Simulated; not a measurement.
# Mg12Sb12Sr6, r2SCAN: a self-consistent calculation at fixed positions

Program: an electronic-structure code (development build), plane waves with its own PAW datasets. The cell is a slab in vacuum. It was generated, and needn't be a real material.

## Input

Lengths are in Å, energies in eV and positions fractional. Keys for the starting density, mixing and convergence are left out.

```yaml
crystal:
  lattice:
    - [9.046821, 0.0, 0.0]
    - [-1.105108, 4.53111, 0.0]
    - [0.0, 0.0, 37.73392646]
  atoms:
    - { symbol: Mg, position: [0.746172, 0.137171, 0.26345199] }
    - { symbol: Mg, position: [0.934465, 0.830177, 0.36189422] }
    - { symbol: Mg, position: [0.14306, 0.27827, 0.44874499] }
    - { symbol: Mg, position: [0.352073, 0.975617, 0.54635] }
    - { symbol: Mg, position: [0.553537, 0.59276, 0.64453935] }
    - { symbol: Mg, position: [0.793355, 0.249782, 0.73873711] }
    - { symbol: Mg, position: [0.449031, 0.480894, 0.25609691] }
    - { symbol: Mg, position: [0.67631, 0.094243, 0.35683197] }
    - { symbol: Mg, position: [0.869344, 0.696204, 0.44711107] }
    - { symbol: Mg, position: [0.051636, 0.328195, 0.54392424] }
    - { symbol: Mg, position: [0.286207, 0.967961, 0.63910267] }
    - { symbol: Mg, position: [0.531028, 0.61176, 0.72928856] }
    - { symbol: Sb, position: [0.429203, 0.998753, 0.29934075] }
    - { symbol: Sb, position: [0.656181, 0.611571, 0.39580217] }
    - { symbol: Sb, position: [0.865586, 0.181025, 0.492574] }
    - { symbol: Sb, position: [0.07122, 0.918685, 0.58457374] }
    - { symbol: Sb, position: [0.288548, 0.439143, 0.68116565] }
    - { symbol: Sb, position: [0.496393, 0.079557, 0.77473852] }
    - { symbol: Sb, position: [0.770601, 0.593477, 0.22526148] }
    - { symbol: Sb, position: [0.954717, 0.216991, 0.31880356] }
    - { symbol: Sb, position: [0.165177, 0.885059, 0.41432887] }
    - { symbol: Sb, position: [0.376748, 0.490565, 0.5098858] }
    - { symbol: Sb, position: [0.580087, 0.102935, 0.59702024] }
    - { symbol: Sb, position: [0.781118, 0.763578, 0.68951357] }
    - { symbol: Sr, position: [0.091587, 0.765004, 0.27475977] }
    - { symbol: Sr, position: [0.309249, 0.393182, 0.35791234] }
    - { symbol: Sr, position: [0.538948, 0.071396, 0.44359684] }
    - { symbol: Sr, position: [0.717052, 0.61631, 0.55108481] }
    - { symbol: Sr, position: [0.945873, 0.268992, 0.64658338] }
    - { symbol: Sr, position: [0.135223, 0.914425, 0.7312564] }
kpoints:
  mp_grid: { grid: [2, 4, 1], shift: [0.5, 0.5, 0.0] }
magnetization:
  spin_polarized: false
scf:
  occupations: { method: fermi_dirac, width: 0.0359 }
  lower_state_search: "off"
hamiltonian:
  pseudopotentials: { kind: paw }
  xc: r2scan
efield:
  axis: 3
  dipole_correction: true
basis:
  ecutwfc: 500
```

## Result

- Free energy: -122454.0708 eV per cell, -4081.8024 eV per atom (its zero depends on the PAW datasets)
- Energy extrapolated to zero smearing: -122454.0619 eV per cell
- Valence electrons: 360
- k-points at the start of the run: 4
- Spin: not polarised

Electrons near each atom are the smooth valence density's integral over a sphere (radii in Å: Mg 1.40, Sb 1.40, Sr 1.40). The spheres may overlap, only waves up to 11 Å⁻¹ are summed, and the values aren't ionic charges.

| Atom | Electrons |
|---|---|
| Mg 1 | 8.98 |
| Mg 2 | 9.11 |
| Mg 3 | 9.10 |
| Mg 4 | 8.98 |
| Mg 5 | 8.97 |
| Mg 6 | 8.78 |
| Mg 7 | 8.76 |
| Mg 8 | 8.94 |
| Mg 9 | 8.92 |
| Mg 10 | 9.05 |
| Mg 11 | 8.90 |
| Mg 12 | 8.96 |
| Sb 13 | 13.28 |
| Sb 14 | 13.44 |
| Sb 15 | 13.33 |
| Sb 16 | 13.36 |
| Sb 17 | 13.37 |
| Sb 18 | 13.07 |
| Sb 19 | 13.16 |
| Sb 20 | 13.44 |
| Sb 21 | 13.43 |
| Sb 22 | 13.27 |
| Sb 23 | 13.30 |
| Sb 24 | 13.37 |
| Sr 25 | 8.06 |
| Sr 26 | 8.01 |
| Sr 27 | 8.02 |
| Sr 28 | 8.04 |
| Sr 29 | 8.05 |
| Sr 30 | 7.98 |

Long-wave Fourier components of the smooth valence density, as its integral over the cell times exp(-iG·r), in electrons:

| h k l | d, Å | Re | Im |
|---|---|---|---|
| 0 0 1 | 37.734 | -198 | -1.64 |
| 0 0 2 | 18.867 | -40.2 | -0.33 |
| 0 0 3 | 12.578 | 55.9 | 1.04 |
| 0 0 4 | 9.434 | 30.2 | 1.90 |
| 1 0 0 | 8.789 | -12.2 | 19.4 |
| 1 0 1 | 8.560 | 8.43 | -16.5 |
| 1 0 -1 | 8.560 | -24.5 | 22.9 |
| 1 0 2 | 7.967 | 17.9 | -14.6 |
| 1 0 -2 | 7.967 | 30.3 | -29.9 |
| 0 0 5 | 7.547 | -16.7 | -1.04 |
| 1 0 3 | 7.205 | 0.75 | 0.79 |
| 1 0 -3 | 7.205 | -4.14 | -1.02 |
| 1 0 4 | 6.431 | -22.3 | 19.2 |
| 1 0 -4 | 6.431 | 3.09 | 2.17 |

This state isn't known to be the ground state.
